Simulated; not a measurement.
# Cr2O2Br2, r2SCAN +U: a self-consistent calculation at fixed positions

Program: an electronic-structure code (development build), plane waves with its own PAW datasets. The cell is strained, with displaced atoms. It was generated, and needn't be a real material.

## Input

Lengths are in Å, energies in eV and positions fractional. Keys for the starting density, mixing and convergence are left out.

```yaml
crystal:
  lattice:
    - [3.964424, 0.028974, -0.14491]
    - [0.024242, 3.273408, 0.022477]
    - [-0.313603, 0.058139, 8.27276]
  atoms:
    - { symbol: Cr, position: [0.225752, 0.25809, 0.094474], spin: 3.0 }
    - { symbol: Cr, position: [0.737428, 0.755208, 0.894734], spin: 3.0 }
    - { symbol: O, position: [0.27034, 0.730635, 0.954242], spin: 0.0 }
    - { symbol: O, position: [0.764888, 0.21367, 0.035805], spin: 0.0 }
    - { symbol: Br, position: [0.251725, 0.736434, 0.330177], spin: 0.0 }
    - { symbol: Br, position: [0.771801, 0.226998, 0.688218], spin: 0.0 }
kpoints:
  mp_grid: { grid: [5, 6, 2], shift: [0.5, 0.5, 0.5] }
magnetization:
  spin_polarized: true
scf:
  occupations: { method: fermi_dirac, width: 0.0506 }
hamiltonian:
  pseudopotentials: { kind: paw }
  xc: r2scan
  hubbard:
    projectors: all-electron-ortho-atomic
    sites: [{ species: Cr, l: d, u_eff: 1.94 }]
basis:
  ecutwfc: 500
```

## Result

- Free energy: -13490.9560 eV per cell, -2248.4927 eV per atom (its zero depends on the PAW datasets)
- Energy extrapolated to zero smearing: -13490.9560 eV per cell
- Valence electrons: 54
- k-points at the start of the run: 30
- Spin: collinear
- Total spin moment of the cell: about 6.0 μB

Electrons near each atom are the smooth valence density's integral over a sphere (radii in Å: Cr 1.40, O 0.95, Br 1.40). The spheres may overlap, only waves up to 11 Å⁻¹ are summed, and the values aren't ionic charges. The spin moments are the program's own, from other spheres that don't overlap.

| Atom | Electrons | Spin moment, μB |
|---|---|---|
| Cr 1 | 13.66 | 2.40 |
| Cr 2 | 13.81 | 2.42 |
| O 3 | 5.78 | -0.02 |
| O 4 | 5.81 | 0.00 |
| Br 5 | 6.15 | -0.04 |
| Br 6 | 6.27 | -0.02 |

Long-wave Fourier components of the smooth valence density, as its integral over the cell times exp(-iG·r), in electrons:

| h k l | d, Å | Re | Im |
|---|---|---|---|
| 0 0 1 | 8.255 | 26.9 | 1.35 |
| 0 0 2 | 4.128 | 10.2 | 1.73 |
| 1 0 0 | 3.956 | 1.15 | 0.10 |
| 1 0 -1 | 3.676 | 16.8 | 1.34 |
| 1 0 1 | 3.468 | -15.3 | -0.98 |
| 0 1 0 | 3.273 | 0.54 | 0.12 |
| 0 1 1 | 3.058 | -7.58 | 0.03 |
| 0 1 -1 | 3.027 | 8.17 | -1.34 |
| 1 0 -2 | 2.969 | 8.74 | 1.41 |
| 1 0 2 | 2.755 | -8.78 | -3.84 |
| 0 0 3 | 2.752 | 5.36 | -0.79 |
| 0 1 2 | 2.583 | -22.7 | -1.28 |
| 0 1 -2 | 2.546 | 22.7 | -0.54 |
| 1 1 0 | 2.541 | -4.57 | -0.53 |

This state isn't known to be the ground state.
